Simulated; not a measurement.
# Pb5CoTb, PBE: a self-consistent calculation at fixed positions

Program: an electronic-structure code (development build), plane waves with its own PAW datasets. The cell is disordered. It was generated, and needn't be a real material.

## Input

Lengths are in Å, energies in eV and positions fractional. Keys for the starting density, mixing and convergence are left out.

```yaml
crystal:
  lattice:
    - [5.586682, -1.039035, 0.650756]
    - [-0.102175, 5.941423, 0.3104]
    - [1.204623, 0.687949, 5.784745]
  atoms:
    - { symbol: Pb, position: [0.416224, 0.765662, 0.674654] }
    - { symbol: Pb, position: [0.310806, 0.569442, 0.273929] }
    - { symbol: Pb, position: [0.954571, 0.868315, 0.382593] }
    - { symbol: Pb, position: [0.149854, 0.260308, 0.824478] }
    - { symbol: Co, position: [0.920895, 0.7712, 0.940905] }
    - { symbol: Pb, position: [0.785596, 0.272231, 0.544419] }
    - { symbol: Tb, position: [0.550611, 0.137015, 0.131348] }
kpoints:
  mp_grid: { grid: [4, 3, 3], shift: [0.0, 0.0, 0.0] }
magnetization:
  spin_polarized: false
scf:
  occupations: { method: fermi_dirac }
  lower_state_search: "off"
hamiltonian:
  pseudopotentials: { kind: paw }
  xc: pbe
basis:
  ecutwfc: 420
```

## Result

- Free energy: -74594.2651 eV per cell, -10656.3236 eV per atom (its zero depends on the PAW datasets)
- Energy extrapolated to zero smearing: -74593.7437 eV per cell
- Valence electrons: 106
- k-points at the start of the run: 19
- Spin: not polarised

Electrons near each atom are the smooth valence density's integral over a sphere (radii in Å: Pb 1.40, Co 1.39, Tb 1.40). The spheres may overlap, only waves up to 11 Å⁻¹ are summed, and the values aren't ionic charges.

| Atom | Electrons |
|---|---|
| Pb 1 | 12.12 |
| Pb 2 | 12.13 |
| Pb 3 | 12.14 |
| Pb 4 | 12.09 |
| Co 5 | 16.15 |
| Pb 6 | 12.13 |
| Tb 7 | 16.88 |

Long-wave Fourier components of the smooth valence density, as its integral over the cell times exp(-iG·r), in electrons:

| h k l | d, Å | Re | Im |
|---|---|---|---|
| 0 1 0 | 5.680 | 8.68 | 5.12 |
| 0 0 1 | 5.542 | 4.17 | -1.62 |
| 1 0 0 | 5.300 | 4.49 | 1.29 |
| 1 0 1 | 4.676 | 3.04 | 8.18 |
| 0 1 1 | 4.526 | 3.98 | -1.65 |
| 1 -1 0 | 4.481 | -4.01 | 1.21 |
| 1 -1 1 | 3.660 | 1.30 | -8.72 |
| 0 1 -1 | 3.574 | 6.52 | 2.76 |
| 1 1 1 | 3.562 | 3.00 | 9.78 |
| 1 1 0 | 3.463 | 4.72 | 22.6 |
| 1 -1 -1 | 3.333 | 14.3 | -19.2 |
| 1 0 -1 | 3.323 | -0.92 | -10.1 |
| 1 0 2 | 2.875 | 19.5 | 53.5 |
| 0 2 0 | 2.840 | -30.2 | -1.85 |

This state isn't known to be the ground state.
